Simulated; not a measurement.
# C4O8Rb4, PBE: a self-consistent calculation at fixed positions

Program: an electronic-structure code (development build), plane waves with its own PAW datasets. The cell is strained, with displaced atoms. It was generated, and needn't be a real material.

## Input

Lengths are in Å, energies in eV and positions fractional. Keys for the starting density, mixing and convergence are left out.

```yaml
crystal:
  lattice:
    - [11.469389, 0.12976, 0.006927]
    - [0.072361, 6.206628, 0.017596]
    - [0.002223, 0.010125, 3.63387]
  atoms:
    - { symbol: C, position: [0.437212, 0.070561, 0.007268] }
    - { symbol: C, position: [0.565932, 0.931308, 0.00189] }
    - { symbol: C, position: [0.941474, 0.434499, 0.98359] }
    - { symbol: C, position: [0.064443, 0.564044, 0.997249] }
    - { symbol: O, position: [0.45694, 0.254372, 0.985732] }
    - { symbol: O, position: [0.546688, 0.744793, 0.989545] }
    - { symbol: O, position: [0.951725, 0.246312, 0.011541] }
    - { symbol: O, position: [0.053551, 0.752146, 0.972926] }
    - { symbol: O, position: [0.352968, 0.975264, 0.997162] }
    - { symbol: O, position: [0.650203, 0.029867, 0.008547] }
    - { symbol: O, position: [0.844663, 0.523697, 0.980411] }
    - { symbol: O, position: [0.148258, 0.474407, 0.002976] }
    - { symbol: Rb, position: [0.344407, 0.597918, 0.490975] }
    - { symbol: Rb, position: [0.652968, 0.406373, 0.50385] }
    - { symbol: Rb, position: [0.846703, 0.906981, 0.507498] }
    - { symbol: Rb, position: [0.151648, 0.096921, 0.516277] }
kpoints:
  mp_grid: { grid: [2, 3, 5], shift: [0.0, 0.5, 0.0] }
magnetization:
  spin_polarized: false
scf:
  occupations: { method: fermi_dirac }
  lower_state_search: "off"
hamiltonian:
  pseudopotentials: { kind: paw }
  xc: pbe
basis:
  ecutwfc: 420
```

## Result

- Free energy: -18613.6603 eV per cell, -1163.3538 eV per atom (its zero depends on the PAW datasets)
- Energy extrapolated to zero smearing: -18613.6603 eV per cell
- Valence electrons: 100
- k-points at the start of the run: 16
- Spin: not polarised

Electrons near each atom are the smooth valence density's integral over a sphere (radii in Å: C 1.06, O 0.95, Rb 1.40). The spheres may overlap, only waves up to 11 Å⁻¹ are summed, and the values aren't ionic charges.

| Atom | Electrons |
|---|---|
| C 1 | 6.47 |
| C 2 | 6.34 |
| C 3 | 6.07 |
| C 4 | 6.75 |
| O 5 | 6.12 |
| O 6 | 6.09 |
| O 7 | 6.11 |
| O 8 | 6.13 |
| O 9 | 6.17 |
| O 10 | 6.15 |
| O 11 | 6.02 |
| O 12 | 6.27 |
| Rb 13 | 7.46 |
| Rb 14 | 7.47 |
| Rb 15 | 7.47 |
| Rb 16 | 7.47 |

Long-wave Fourier components of the smooth valence density, as the integral over the cell of the density times exp(-iG·r), in electrons:

| h k l | d, Å | Re | Im |
|---|---|---|---|
| 1 0 0 | 11.467 | -0.14 | 0.12 |
| 0 1 0 | 6.205 | -0.19 | -0.28 |
| 2 0 0 | 5.734 | 11.1 | -0.99 |
| 1 1 0 | 5.511 | -9.77 | -0.03 |
| 1 -1 0 | 5.406 | -10.8 | 0.19 |
| 2 1 0 | 4.260 | -0.25 | -0.07 |
| 2 -1 0 | 4.164 | 0.84 | 1.08 |
| 3 0 0 | 3.822 | -0.77 | -0.98 |
| 0 0 1 | 3.634 | 29.9 | 2.37 |
| 1 0 1 | 3.465 | -0.48 | 1.07 |
| 1 0 -1 | 3.463 | -0.28 | -0.98 |
| 3 1 0 | 3.288 | 0.43 | 0.08 |
| 3 -1 0 | 3.222 | -0.30 | 0.30 |
| 0 1 1 | 3.143 | -0.98 | -0.68 |

This state isn't known to be the ground state.
